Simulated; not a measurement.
# Ni2O2, r2SCAN: a self-consistent calculation at fixed positions

Program: an electronic-structure code (development build), plane waves with its own PAW datasets. The cell is a known structure type with other elements put in, at an estimated volume. It was generated, and needn't be a real material.

## Input

Lengths are in Å, energies in eV and positions fractional. Keys for the starting density, mixing and convergence are left out.

```yaml
crystal:
  lattice:
    - [2.06286934, 2.06286934, 0.0]
    - [-2.06286934, 2.06286934, 0.0]
    - [0.0, 0.0, 4.12573868]
  atoms:
    - { symbol: Ni, position: [0.0, 0.0, 0.0], spin: 2.0 }
    - { symbol: Ni, position: [0.5, 0.5, 0.5], spin: 2.0 }
    - { symbol: O, position: [0.0, 0.0, 0.5] }
    - { symbol: O, position: [0.5, 0.5, 0.0] }
kpoints:
  mp_grid: { grid: [6, 6, 4], shift: [0.5, 0.5, 0.5] }
magnetization:
  spin_polarized: true
scf:
  occupations: { method: fermi_dirac, width: 0.0298 }
hamiltonian:
  pseudopotentials: { kind: paw }
  xc: r2scan
basis:
  ecutwfc: 500
```

## Result

- Free energy: -12826.8297 eV per cell, -3206.7074 eV per atom (its zero depends on the PAW datasets)
- Energy extrapolated to zero smearing: -12826.8297 eV per cell
- Valence electrons: 48
- k-points at the start of the run: 12
- Spin: collinear
- Total spin moment of the cell: about 4.0 μB

Electrons near each atom are the smooth valence density's integral over a sphere (radii in Å: Ni 1.38, O 0.95). The spheres may overlap, only waves up to 11 Å⁻¹ are summed, and the values aren't ionic charges. The spin moments are the program's own, from other spheres that don't overlap.

| Atom | Electrons | Spin moment, μB |
|---|---|---|
| Ni 1 | 17.83 | 1.66 |
| Ni 2 | 17.83 | 1.66 |
| O 3 | 5.79 | 0.29 |
| O 4 | 5.79 | 0.29 |

Long-wave Fourier components of the smooth valence density, as its integral over the cell times exp(-iG·r), in electrons:

| h k l | d, Å | Re | Im |
|---|---|---|---|
| 0 1 1 | 2.382 | 16.3 | 0.00 |
| 0 1 -1 | 2.382 | 16.3 | 0.00 |
| 1 0 1 | 2.382 | 16.3 | 0.00 |
| 1 0 -1 | 2.382 | 16.3 | 0.00 |
| 0 0 2 | 2.063 | 27.8 | 0.00 |
| 1 1 0 | 2.063 | 27.8 | 0.00 |
| 1 -1 0 | 2.063 | 27.8 | 0.00 |
| 0 2 0 | 1.459 | 18.6 | 0.00 |
| 1 1 2 | 1.459 | 18.6 | 0.00 |
| 1 1 -2 | 1.459 | 18.6 | 0.00 |
| 1 -1 2 | 1.459 | 18.6 | 0.00 |
| 1 -1 -2 | 1.459 | 18.6 | 0.00 |
| 2 0 0 | 1.459 | 18.6 | 0.00 |
| 0 1 3 | 1.244 | 9.88 | 0.00 |

This state isn't known to be the ground state.
